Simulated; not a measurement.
# Sr4Cr2N5, PBE: a self-consistent calculation at fixed positions

Program: an electronic-structure code (development build), plane waves with its own PAW datasets. The cell is a crystal's, with a point defect. It was generated, and needn't be a real material.

## Input

Lengths are in Å, energies in eV and positions fractional. Keys for the starting density, mixing and convergence are left out.

```yaml
crystal:
  lattice:
    - [5.687023, 0.047316, 0.112955]
    - [2.599479, 5.37394, 0.066674]
    - [2.607145, 1.036109, 6.170287]
  atoms:
    - { symbol: Sr, position: [0.346833, 0.043336, 0.805004] }
    - { symbol: Sr, position: [0.652698, 0.952449, 0.1908] }
    - { symbol: Sr, position: [0.085504, 0.687802, 0.674885] }
    - { symbol: Sr, position: [0.918276, 0.309369, 0.332177] }
    - { symbol: Cr, position: [0.364763, 0.556834, 0.186689] }
    - { symbol: Cr, position: [0.645012, 0.44987, 0.809191] }
    - { symbol: "N", position: [0.132996, 0.851238, 0.237753] }
    - { symbol: "N", position: [0.87247, 0.139247, 0.761845] }
    - { symbol: "N", position: [0.302278, 0.415414, 0.992681] }
    - { symbol: "N", position: [0.690352, 0.581851, 0.015354] }
    - { symbol: "N", position: [0.597412, 0.661756, 0.58756] }
kpoints:
  mp_grid: { grid: [4, 4, 3], shift: [0.5, 0.0, 0.5] }
magnetization:
  spin_polarized: false
scf:
  occupations: { method: fermi_dirac }
  lower_state_search: "off"
hamiltonian:
  pseudopotentials: { kind: paw }
  xc: pbe
basis:
  ecutwfc: 420
```

## Result

- Free energy: -22860.3578 eV per cell, -2078.2143 eV per atom (its zero depends on the PAW datasets)
- Energy extrapolated to zero smearing: -22860.2896 eV per cell
- Valence electrons: 93
- k-points at the start of the run: 24
- Spin: not polarised

Electrons near each atom are the smooth valence density's integral over a sphere (radii in Å: Sr 1.40, Cr 1.40, N 1.02). The spheres may overlap, only waves up to 11 Å⁻¹ are summed, and the values aren't ionic charges.

| Atom | Electrons |
|---|---|
| Sr 1 | 8.10 |
| Sr 2 | 8.10 |
| Sr 3 | 8.15 |
| Sr 4 | 8.16 |
| Cr 5 | 14.72 |
| Cr 6 | 15.31 |
| N 7 | 4.89 |
| N 8 | 4.85 |
| N 9 | 4.83 |
| N 10 | 4.92 |
| N 11 | 4.97 |

Long-wave Fourier components of the smooth valence density, as its integral over the cell times exp(-iG·r), in electrons:

| h k l | d, Å | Re | Im |
|---|---|---|---|
| 0 0 1 | 6.114 | 13.4 | 2.51 |
| 0 1 0 | 5.278 | -18.8 | 4.50 |
| 1 0 0 | 4.847 | -11.4 | 2.60 |
| 1 1 1 | 4.687 | 11.7 | 3.36 |
| 1 0 1 | 4.548 | -20.3 | -3.30 |
| 1 1 0 | 4.471 | 17.9 | -5.37 |
| 0 1 1 | 4.371 | -1.58 | -3.48 |
| 0 1 -1 | 3.702 | -10.9 | -1.39 |
| 1 0 -1 | 3.329 | -2.82 | -0.94 |
| 1 1 2 | 3.253 | -0.33 | -1.39 |
| 1 -1 0 | 3.059 | 3.77 | 1.67 |
| 0 0 2 | 3.057 | -24.3 | -3.71 |
| 1 0 2 | 3.048 | -7.33 | 4.21 |
| 1 1 -1 | 3.042 | -6.09 | 3.33 |

This state isn't known to be the ground state.
